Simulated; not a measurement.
# Rh3B2La, PBEsol with spin-orbit coupling: a self-consistent calculation at fixed positions

Program: an electronic-structure code (development build), plane waves with its own PAW datasets. The cell is a known structure type with other elements put in, then strained and with its atoms displaced. It was generated, and needn't be a real material.

## Input

Lengths are in Å, energies in eV and positions fractional. Keys for the starting density, mixing and convergence are left out.

```yaml
crystal:
  lattice:
    - [5.622289, 0.043995, -0.02355]
    - [2.773024, -4.862784, 0.002501]
    - [0.064649, 0.009938, -3.169782]
  atoms:
    - { symbol: Rh, position: [0.519205, 0.482275, 0.48225], spin: 1, spin_axis: [0.02039, 0.00313, -0.99979] }
    - { symbol: Rh, position: [0.026002, 0.503959, 0.440669], spin: 1, spin_axis: [0.02039, 0.00313, -0.99979] }
    - { symbol: B, position: [0.302104, 0.337954, 0.024423] }
    - { symbol: B, position: [0.661986, 0.656471, 0.011666] }
    - { symbol: La, position: [0.000243, 0.967942, 0.957164] }
    - { symbol: Rh, position: [0.510762, 0.998644, 0.478595], spin: 1, spin_axis: [0.02039, 0.00313, -0.99979] }
kpoints:
  mp_grid: { grid: [4, 4, 6], shift: [0.0, 0.5, 0.0] }
magnetization:
  noncollinear: true
  spin_orbit: true
scf:
  occupations: { method: fermi_dirac, width: 0.099 }
hamiltonian:
  pseudopotentials: { kind: paw_fr }
  xc: pbesol
basis:
  ecutwfc: 420
```

## Result

- Free energy: -25496.6597 eV per cell, -4249.4433 eV per atom (its zero depends on the PAW datasets)
- Energy extrapolated to zero smearing: -25496.6141 eV per cell
- Valence electrons: 68
- k-points at the start of the run: 96
- Spin: spinor wavefunctions, with every site's spin moment under 0.01 μB

Electrons near each atom are the smooth valence density's integral over a sphere (radii in Å: Rh 1.40, B 1.15, La 1.40). The spheres may overlap, only waves up to 11 Å⁻¹ are summed, and the values aren't ionic charges.

| Atom | Electrons |
|---|---|
| Rh 1 | 16.44 |
| Rh 2 | 16.65 |
| B 3 | 3.08 |
| B 4 | 2.77 |
| La 5 | 8.32 |
| Rh 6 | 16.41 |

Long-wave Fourier components of the smooth valence density, as its integral over the cell times exp(-iG·r), in electrons:

| h k l | d, Å | Re | Im |
|---|---|---|---|
| 1 0 0 | 4.904 | -8.85 | 0.12 |
| 0 1 0 | 4.884 | -9.34 | 0.32 |
| 1 1 0 | 4.839 | -9.08 | 4.48 |
| 0 0 1 | 3.169 | -25.4 | -6.07 |
| 1 -1 0 | 2.837 | -4.60 | -0.57 |
| 2 1 0 | 2.810 | -3.88 | 4.90 |
| 1 2 0 | 2.799 | -4.83 | -0.89 |
| 1 0 1 | 2.692 | 12.0 | -0.60 |
| 1 1 1 | 2.674 | 11.3 | 3.00 |
| 0 1 -1 | 2.666 | 11.0 | -2.95 |
| 0 1 1 | 2.652 | 10.4 | 5.59 |
| 1 0 -1 | 2.633 | 12.6 | -0.26 |
| 1 1 -1 | 2.630 | 9.79 | -6.27 |
| 2 0 0 | 2.452 | 26.9 | -6.40 |

This state isn't known to be the ground state.
